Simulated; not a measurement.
# Yb5Tl2, PBE: a self-consistent calculation at fixed positions

Program: an electronic-structure code (development build), plane waves with its own PAW datasets. The cell is a known structure type with other elements put in, then strained and with its atoms displaced. It was generated, and needn't be a real material.

## Input

Lengths are in Å, energies in eV and positions fractional. Keys for the starting density, mixing and convergence are left out.

```yaml
crystal:
  lattice:
    - [2.684289, 4.595853, 0.009362]
    - [-2.858028, 4.696161, 0.013791]
    - [0.051527, -3.078064, 7.956218]
  atoms:
    - { symbol: Yb, position: [0.188079, 0.197573, 0.598253] }
    - { symbol: Yb, position: [0.78607, 0.768024, 0.361448] }
    - { symbol: Tl, position: [0.057221, 0.081104, 0.199398] }
    - { symbol: Tl, position: [0.962816, 0.906039, 0.770806] }
    - { symbol: Yb, position: [0.455449, 0.512485, 0.494407] }
    - { symbol: Yb, position: [0.319506, 0.378156, 0.089142] }
    - { symbol: Yb, position: [0.634751, 0.619736, 0.921635] }
kpoints:
  mp_grid: { grid: [4, 4, 3], shift: [0.5, 0.5, 0.0] }
magnetization:
  spin_polarized: false
scf:
  occupations: { method: fermi_dirac }
  lower_state_search: "off"
hamiltonian:
  pseudopotentials: { kind: paw }
  xc: pbe
basis:
  ecutwfc: 420
```

## Result

- Free energy: -91864.0502 eV per cell, -13123.4357 eV per atom (its zero depends on the PAW datasets)
- Energy extrapolated to zero smearing: -91863.8658 eV per cell
- Valence electrons: 146
- k-points at the start of the run: 24
- Spin: not polarised

Electrons near each atom are the smooth valence density's integral over a sphere (radii in Å: Yb 1.40, Tl 1.40). The spheres may overlap, only waves up to 11 Å⁻¹ are summed, and the values aren't ionic charges.

| Atom | Electrons |
|---|---|
| Yb 1 | 22.06 |
| Yb 2 | 22.08 |
| Tl 3 | 11.37 |
| Tl 4 | 11.34 |
| Yb 5 | 22.16 |
| Yb 6 | 22.06 |
| Yb 7 | 22.03 |

Long-wave Fourier components of the smooth valence density, as its integral over the cell times exp(-iG·r), in electrons:

| h k l | d, Å | Re | Im |
|---|---|---|---|
| 0 0 1 | 7.964 | -11.2 | -5.79 |
| 0 1 0 | 4.744 | -23.5 | 3.04 |
| 1 0 0 | 4.596 | -9.99 | -8.83 |
| 1 1 -1 | 4.554 | -16.2 | -9.26 |
| 0 1 -1 | 4.477 | -10.5 | -2.83 |
| 1 0 -1 | 4.358 | -7.67 | 4.46 |
| 1 1 0 | 4.335 | -8.27 | -3.73 |
| 0 0 2 | 3.982 | 24.6 | -2.16 |
| 0 1 1 | 3.766 | -4.97 | 3.75 |
| 1 0 1 | 3.687 | -1.22 | 5.23 |
| 1 1 -2 | 3.657 | -4.23 | -5.12 |
| 0 1 -2 | 3.393 | 17.0 | -0.56 |
| 1 0 -2 | 3.342 | 20.9 | -3.30 |
| 1 1 1 | 3.338 | 18.2 | 7.21 |

This state isn't known to be the ground state.
